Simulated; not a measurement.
# GaTa4Te8, r2SCAN: a self-consistent calculation at fixed positions

Program: an electronic-structure code (development build), plane waves with its own PAW datasets. The cell is a known structure type with other elements put in, then strained and with its atoms displaced. It was generated, and needn't be a real material.

## Input

Lengths are in Å, energies in eV and positions fractional. Keys for the starting density, mixing and convergence are left out.

```yaml
crystal:
  lattice:
    - [-0.298702, 5.517403, 5.55992]
    - [5.43301, -0.071494, 5.332712]
    - [5.445241, 5.302426, -0.083725]
  atoms:
    - { symbol: Ga, position: [0.999055, 0.994168, 0.997157] }
    - { symbol: Ta, position: [0.600614, 0.608205, 0.601032] }
    - { symbol: Ta, position: [0.197937, 0.60048, 0.598804] }
    - { symbol: Ta, position: [0.601176, 0.606844, 0.188781] }
    - { symbol: Ta, position: [0.599281, 0.197063, 0.597887] }
    - { symbol: Te, position: [0.373298, 0.368212, 0.349962] }
    - { symbol: Te, position: [0.898034, 0.373084, 0.355654] }
    - { symbol: Te, position: [0.372644, 0.358319, 0.911884] }
    - { symbol: Te, position: [0.358914, 0.90752, 0.369526] }
    - { symbol: Te, position: [0.8662, 0.854318, 0.870816] }
    - { symbol: Te, position: [0.416776, 0.867594, 0.855545] }
    - { symbol: Te, position: [0.863176, 0.862663, 0.403072] }
    - { symbol: Te, position: [0.857779, 0.405614, 0.870164] }
kpoints:
  mp_grid: { grid: [3, 3, 3], shift: [0.0, 0.0, 0.5] }
magnetization:
  spin_polarized: false
scf:
  occupations: { method: fermi_dirac }
  lower_state_search: "off"
hamiltonian:
  pseudopotentials: { kind: paw }
  xc: r2scan
basis:
  ecutwfc: 500
```

## Result

- Free energy: -99530.5321 eV per cell, -7656.1948 eV per atom (its zero depends on the PAW datasets)
- Energy extrapolated to zero smearing: -99530.4340 eV per cell
- Valence electrons: 193
- k-points at the start of the run: 14
- Spin: not polarised

Electrons near each atom are the smooth valence density's integral over a sphere (radii in Å: Ga 1.40, Ta 1.40, Te 1.40). The spheres may overlap, only waves up to 11 Å⁻¹ are summed, and the values aren't ionic charges.

| Atom | Electrons |
|---|---|
| Ga 1 | 12.15 |
| Ta 2 | 11.25 |
| Ta 3 | 11.17 |
| Ta 4 | 11.31 |
| Ta 5 | 11.23 |
| Te 6 | 14.40 |
| Te 7 | 14.35 |
| Te 8 | 14.32 |
| Te 9 | 14.38 |
| Te 10 | 14.28 |
| Te 11 | 14.25 |
| Te 12 | 14.25 |
| Te 13 | 14.25 |

Long-wave Fourier components of the smooth valence density, as its integral over the cell times exp(-iG·r), in electrons:

| h k l | d, Å | Re | Im |
|---|---|---|---|
| 1 0 0 | 6.641 | -13.6 | 11.6 |
| 0 0 1 | 6.305 | -9.00 | 7.31 |
| 0 1 0 | 6.289 | -11.5 | 10.9 |
| 1 1 1 | 6.184 | -10.1 | -8.74 |
| 0 1 1 | 5.576 | 7.03 | 0.48 |
| 1 1 0 | 5.481 | 8.99 | 0.26 |
| 1 0 1 | 5.439 | 10.1 | 0.53 |
| 1 0 -1 | 4.021 | 14.9 | 2.36 |
| 1 -1 0 | 3.996 | 15.0 | -3.50 |
| 2 1 1 | 3.908 | 14.3 | 2.08 |
| 0 1 -1 | 3.815 | 14.0 | -3.12 |
| 1 2 1 | 3.805 | 14.1 | 0.52 |
| 1 1 2 | 3.798 | 14.3 | 1.50 |
| 1 -1 -1 | 3.460 | 18.5 | 10.1 |

This state isn't known to be the ground state.
